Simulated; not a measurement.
# SnNi, a composed functional: a self-consistent calculation at fixed positions

Program: an electronic-structure code (development build), plane waves with its own PAW datasets. The cell is a known structure type with other elements put in, then strained and with its atoms displaced. It was generated, and needn't be a real material.

## Input

Lengths are in Å, energies in eV and positions fractional. Keys for the starting density, mixing and convergence are left out.

```yaml
crystal:
  lattice:
    - [4.088846, 0.000843, 0.002333]
    - [-0.037692, 4.076492, -0.001524]
    - [-0.03621, -0.040298, 4.071551]
  atoms:
    - { symbol: Sn, position: [0.896919, 0.096508, 0.01931] }
    - { symbol: Ni, position: [0.507575, 0.631477, 0.509843] }
kpoints:
  mp_grid: { grid: [5, 5, 5], shift: [0.5, 0.5, 0.5] }
magnetization:
  spin_polarized: false
scf:
  occupations: { method: cold, width: 0.0282 }
  lower_state_search: "off"
hamiltonian:
  pseudopotentials: { kind: paw }
  xc: { exchange: slater, correlation: lyp }
basis:
  ecutwfc: 420
```

## Result

- Free energy: -11558.1971 eV per cell, -5779.0985 eV per atom (its zero depends on the PAW datasets)
- Energy extrapolated to zero smearing: -11558.1967 eV per cell
- Valence electrons: 32
- k-points at the start of the run: 63
- Spin: not polarised

Electrons near each atom are the smooth valence density's integral over a sphere (radii in Å: Sn 1.40, Ni 1.38). The spheres may overlap, only waves up to 11 Å⁻¹ are summed, and the values aren't ionic charges.

| Atom | Electrons |
|---|---|
| Sn 1 | 11.91 |
| Ni 2 | 16.89 |

Long-wave Fourier components of the smooth valence density, as its integral over the cell times exp(-iG·r), in electrons:

| h k l | d, Å | Re | Im |
|---|---|---|---|
| 1 0 0 | 4.088 | -7.26 | 6.83 |
| 0 1 0 | 4.076 | -2.11 | 5.54 |
| 0 0 1 | 4.072 | -5.31 | -0.27 |
| 1 -1 0 | 2.900 | 12.0 | 16.8 |
| 1 0 -1 | 2.897 | 18.9 | 5.58 |
| 0 1 -1 | 2.896 | 16.5 | -12.9 |
| 1 1 0 | 2.874 | 16.2 | -9.89 |
| 1 0 1 | 2.873 | 19.9 | 2.41 |
| 0 1 1 | 2.866 | 14.1 | -15.4 |
| 1 -1 1 | 2.364 | -6.22 | -1.98 |
| 1 1 -1 | 2.362 | -1.82 | 9.64 |
| 1 -1 -1 | 2.361 | -6.66 | -2.54 |
| 1 1 1 | 2.333 | -0.68 | 8.96 |
| 2 0 0 | 2.044 | 12.1 | 4.14 |

This state isn't known to be the ground state.
